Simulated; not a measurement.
# Re2F6, a composed functional: a self-consistent calculation at fixed positions

Program: an electronic-structure code (development build), plane waves with its own PAW datasets. The cell is a known structure type with other elements put in, at an estimated volume. It was generated, and needn't be a real material.

## Input

Lengths are in Å, energies in eV and positions fractional. Keys for the starting density, mixing and convergence are left out.

```yaml
crystal:
  lattice:
    - [4.992322, 0.0, 0.0]
    - [-2.496161, 4.32348, 0.0]
    - [-2.496161, 1.441157, 4.20075]
  atoms:
    - { symbol: Re, position: [0.0, 0.0, 0.0] }
    - { symbol: Re, position: [0.5, 0.5, 0.5] }
    - { symbol: F, position: [0.6775, 0.75, 0.75] }
    - { symbol: F, position: [0.25, 0.1775, 0.75] }
    - { symbol: F, position: [0.8225, 0.3225, 0.75] }
    - { symbol: F, position: [0.3225, 0.25, 0.25] }
    - { symbol: F, position: [0.75, 0.8225, 0.25] }
    - { symbol: F, position: [0.1775, 0.6775, 0.25] }
kpoints:
  mp_grid: { grid: [5, 5, 4], shift: [0.0, 0.0, 0.5] }
magnetization:
  spin_polarized: false
scf:
  occupations: { method: fermi_dirac }
  lower_state_search: "off"
hamiltonian:
  pseudopotentials: { kind: paw }
  xc: { exchange: { rpw86: 0.49, b88: 0.51 }, correlation: lyp }
basis:
  ecutwfc: 420
```

## Result

- Free energy: -26689.9747 eV per cell, -3336.2468 eV per atom (its zero depends on the PAW datasets)
- Energy extrapolated to zero smearing: -26689.8808 eV per cell
- Valence electrons: 72
- k-points at the start of the run: 30
- Spin: not polarised

Electrons near each atom are the smooth valence density's integral over a sphere (radii in Å: Re 1.40, F 0.96). The spheres may overlap, only waves up to 11 Å⁻¹ are summed, and the values aren't ionic charges.

| Atom | Electrons |
|---|---|
| Re 1 | 15.95 |
| Re 2 | 15.95 |
| F 3 | 7.01 |
| F 4 | 7.01 |
| F 5 | 7.01 |
| F 6 | 7.01 |
| F 7 | 7.01 |
| F 8 | 7.01 |

Long-wave Fourier components of the smooth valence density, as its integral over the cell times exp(-iG·r), in electrons:

| h k l | d, Å | Re | Im |
|---|---|---|---|
| 0 1 1 | 3.565 | 28.5 | 0.00 |
| 1 -1 0 | 3.565 | 28.5 | 0.00 |
| 1 0 -1 | 3.565 | 28.5 | 0.00 |
| 0 1 -1 | 2.546 | 5.89 | 0.00 |
| 1 0 1 | 2.546 | 5.89 | 0.00 |
| 1 -1 -2 | 2.546 | 5.89 | 0.00 |
| 1 -2 -1 | 2.496 | 1.84 | 0.00 |
| 1 1 0 | 2.496 | 1.85 | 0.00 |
| 2 -1 -1 | 2.496 | 1.84 | 0.00 |
| 1 1 1 | 2.146 | 14.3 | 0.00 |
| 1 1 -1 | 2.146 | -14.3 | 0.00 |
| 1 -2 0 | 2.146 | 14.3 | 0.00 |
| 1 -2 -2 | 2.146 | -14.3 | 0.00 |
| 2 -1 0 | 2.146 | -14.3 | 0.00 |

This state isn't known to be the ground state.
